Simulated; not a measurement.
# Cs2F6CoPt, a composed functional: a self-consistent calculation at fixed positions

Program: an electronic-structure code (development build), plane waves with its own PAW datasets. The cell is a crystal's, with a point defect. It was generated, and needn't be a real material.

## Input

Lengths are in Å, energies in eV and positions fractional. Keys for the starting density, mixing and convergence are left out.

```yaml
crystal:
  lattice:
    - [0.08892, 4.534505, 4.580374]
    - [4.727404, 0.014426, 4.654868]
    - [4.713697, 4.595291, 0.028134]
  atoms:
    - { symbol: Cs, position: [0.25304, 0.250299, 0.247539] }
    - { symbol: Cs, position: [0.748667, 0.753842, 0.746941] }
    - { symbol: F, position: [0.804979, 0.195697, 0.198019] }
    - { symbol: F, position: [0.194815, 0.80652, 0.189218] }
    - { symbol: F, position: [0.197395, 0.806469, 0.803938] }
    - { symbol: F, position: [0.803971, 0.201365, 0.804937] }
    - { symbol: F, position: [0.190032, 0.202755, 0.802947] }
    - { symbol: F, position: [0.80544, 0.806748, 0.188711] }
    - { symbol: Co, position: [0.001276, 0.999812, 0.998018] }
    - { symbol: Pt, position: [0.531254, 0.473643, 0.457591] }
kpoints:
  mp_grid: { grid: [4, 4, 4], shift: [0.5, 0.0, 0.5] }
magnetization:
  spin_polarized: false
scf:
  occupations: { method: gaussian, width: 0.1343 }
  lower_state_search: "off"
hamiltonian:
  pseudopotentials: { kind: paw }
  xc: { exchange: r2scan, correlation: pbe }
basis:
  ecutwfc: 500
```

## Result

- Free energy: -33896.7108 eV per cell, -3389.6711 eV per atom (its zero depends on the PAW datasets)
- Energy extrapolated to zero smearing: -33896.6500 eV per cell
- Valence electrons: 95
- k-points at the start of the run: 32
- Spin: not polarised

Electrons near each atom are the smooth valence density's integral over a sphere (radii in Å: Cs 1.40, F 0.96, Co 1.39, Pt 1.40). The spheres may overlap, only waves up to 11 Å⁻¹ are summed, and the values aren't ionic charges.

| Atom | Electrons |
|---|---|
| Cs 1 | 6.68 |
| Cs 2 | 6.68 |
| F 3 | 6.74 |
| F 4 | 6.78 |
| F 5 | 6.75 |
| F 6 | 6.76 |
| F 7 | 6.75 |
| F 8 | 6.76 |
| Co 9 | 18.79 |
| Pt 10 | 16.41 |

Long-wave Fourier components of the smooth valence density, as its integral over the cell times exp(-iG·r), in electrons:

| h k l | d, Å | Re | Im |
|---|---|---|---|
| 1 1 1 | 5.374 | 14.0 | -3.48 |
| 0 1 0 | 5.353 | 13.3 | -2.73 |
| 0 0 1 | 5.333 | 14.1 | -3.57 |
| 1 0 0 | 5.239 | 13.5 | 2.85 |
| 0 1 1 | 4.675 | 32.3 | 6.20 |
| 1 1 0 | 4.603 | 33.6 | -0.64 |
| 1 0 1 | 4.557 | 33.7 | 1.06 |
| 1 2 1 | 3.317 | 24.4 | 4.75 |
| 1 1 2 | 3.290 | 24.2 | 6.58 |
| 0 1 -1 | 3.255 | 25.1 | -0.66 |
| 1 0 -1 | 3.244 | 23.9 | -5.70 |
| 1 -1 0 | 3.237 | 24.1 | -3.96 |
| 2 1 1 | 3.222 | 25.1 | -0.17 |
| 1 2 2 | 2.836 | 2.03 | -5.96 |

This state isn't known to be the ground state.
